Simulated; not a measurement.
# Si2LiCo2, r2SCAN: a self-consistent calculation at fixed positions

Program: an electronic-structure code (development build), plane waves with its own PAW datasets. The cell is a known structure type with other elements put in, at an estimated volume. It was generated, and needn't be a real material.

## Input

Lengths are in Å, energies in eV and positions fractional. Keys for the starting density, mixing and convergence are left out.

```yaml
crystal:
  lattice:
    - [0.0, 3.676625, 0.0]
    - [3.676625, 0.0, 0.0]
    - [1.838312, 1.838312, -4.600423]
  atoms:
    - { symbol: Si, position: [0.38, 0.38, 0.24] }
    - { symbol: Si, position: [0.62, 0.62, 0.76] }
    - { symbol: Li, position: [0.0, 0.0, 0.0] }
    - { symbol: Co, position: [0.75, 0.25, 0.5] }
    - { symbol: Co, position: [0.25, 0.75, 0.5] }
kpoints:
  mp_grid: { grid: [5, 5, 4], shift: [0.0, 0.0, 0.0] }
magnetization:
  spin_polarized: false
scf:
  occupations: { method: fermi_dirac }
  lower_state_search: "off"
hamiltonian:
  pseudopotentials: { kind: paw }
  xc: r2scan
basis:
  ecutwfc: 500
```

## Result

- Free energy: -11747.5924 eV per cell, -2349.5185 eV per atom (its zero depends on the PAW datasets)
- Energy extrapolated to zero smearing: -11747.5491 eV per cell
- Valence electrons: 45
- k-points at the start of the run: 33
- Spin: not polarised

Electrons near each atom are the smooth valence density's integral over a sphere (radii in Å: Si 1.40, Li 1.40, Co 1.39). The spheres may overlap, only waves up to 11 Å⁻¹ are summed, and the values aren't ionic charges.

| Atom | Electrons |
|---|---|
| Si 1 | 4.25 |
| Si 2 | 4.25 |
| Li 3 | 2.75 |
| Co 4 | 17.44 |
| Co 5 | 17.44 |

Long-wave Fourier components of the smooth valence density, as its integral over the cell times exp(-iG·r), in electrons:

| h k l | d, Å | Re | Im |
|---|---|---|---|
| 0 0 1 | 4.600 | -27.1 | 0.00 |
| 0 1 0 | 3.414 | -0.19 | 0.00 |
| 0 1 1 | 3.414 | -0.19 | 0.00 |
| 1 0 0 | 3.414 | -0.19 | 0.00 |
| 1 0 1 | 3.414 | -0.19 | 0.00 |
| 1 1 1 | 2.600 | -20.2 | 0.00 |
| 1 -1 0 | 2.600 | -20.2 | 0.00 |
| 0 1 2 | 2.355 | 2.14 | 0.00 |
| 0 1 -1 | 2.355 | 2.13 | 0.00 |
| 1 0 2 | 2.355 | 2.14 | 0.00 |
| 1 0 -1 | 2.355 | 2.13 | 0.00 |
| 0 0 2 | 2.300 | 22.3 | 0.00 |
| 1 1 0 | 2.263 | 22.7 | 0.00 |
| 1 1 2 | 2.263 | 22.7 | 0.00 |

This state isn't known to be the ground state.
